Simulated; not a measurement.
# Pb2N4Si2, r2SCAN with spin-orbit coupling: a self-consistent calculation at fixed positions

Program: an electronic-structure code (development build), plane waves with its own PAW datasets. The cell is a known structure type with other elements put in, at an estimated volume. It was generated, and needn't be a real material.

## Input

Lengths are in Å, energies in eV and positions fractional. Keys for the starting density, mixing and convergence are left out.

```yaml
crystal:
  lattice:
    - [2.019184, 3.497325, 0.0]
    - [-2.019184, 3.497325, 0.0]
    - [0.0, 0.0, 11.802633]
  atoms:
    - { symbol: Pb, position: [0.0, 0.0, 0.5] }
    - { symbol: Pb, position: [0.0, 0.0, 0.0] }
    - { symbol: "N", position: [0.6667, 0.6666, 0.3805] }
    - { symbol: "N", position: [0.3334, 0.3333, 0.8805] }
    - { symbol: "N", position: [0.6667, 0.6666, 0.1195] }
    - { symbol: "N", position: [0.3333, 0.3333, 0.6195] }
    - { symbol: Si, position: [0.6667, 0.6666, 0.25] }
    - { symbol: Si, position: [0.3334, 0.3333, 0.75] }
kpoints:
  mp_grid: { grid: [5, 5, 2], shift: [0.0, 0.0, 0.0] }
magnetization:
  noncollinear: true
  spin_orbit: true
scf:
  occupations: { method: fermi_dirac, width: 0.0349 }
hamiltonian:
  pseudopotentials: { kind: paw_fr }
  xc: r2scan
basis:
  ecutwfc: 500
```

## Result

- Free energy: -26587.1085 eV per cell, -3323.3886 eV per atom (its zero depends on the PAW datasets)
- Energy extrapolated to zero smearing: -26587.1080 eV per cell
- Valence electrons: 56
- k-points at the start of the run: 26
- Spin: spinor wavefunctions, with every site's spin moment under 0.01 μB

Electrons near each atom are the smooth valence density's integral over a sphere (radii in Å: Pb 1.40, N 1.02, Si 1.40). The spheres may overlap, only waves up to 11 Å⁻¹ are summed, and the values aren't ionic charges.

| Atom | Electrons |
|---|---|
| Pb 1 | 11.76 |
| Pb 2 | 11.76 |
| N 3 | 4.95 |
| N 4 | 4.95 |
| N 5 | 4.95 |
| N 6 | 4.95 |
| Si 7 | 5.35 |
| Si 8 | 5.35 |

Long-wave Fourier components of the smooth valence density, as its integral over the cell times exp(-iG·r), in electrons:

| h k l | d, Å | Re | Im |
|---|---|---|---|
| 0 0 2 | 5.901 | 18.9 | 0.00 |
| 0 1 0 | 3.497 | 7.82 | 0.00 |
| 1 0 0 | 3.497 | 7.82 | 0.00 |
| 1 1 0 | 3.497 | 7.82 | 0.00 |
| 0 1 1 | 3.353 | 11.3 | 0.00 |
| 0 1 -1 | 3.353 | -11.3 | 0.00 |
| 1 0 1 | 3.353 | 11.3 | 0.00 |
| 1 0 -1 | 3.353 | -11.3 | 0.00 |
| 1 1 1 | 3.353 | -11.3 | 0.00 |
| 1 1 -1 | 3.353 | 11.3 | 0.00 |
| 0 1 2 | 3.009 | 15.5 | 0.00 |
| 0 1 -2 | 3.009 | 15.5 | 0.00 |
| 1 0 2 | 3.009 | 15.5 | 0.00 |
| 1 0 -2 | 3.009 | 15.5 | 0.00 |

This state isn't known to be the ground state.
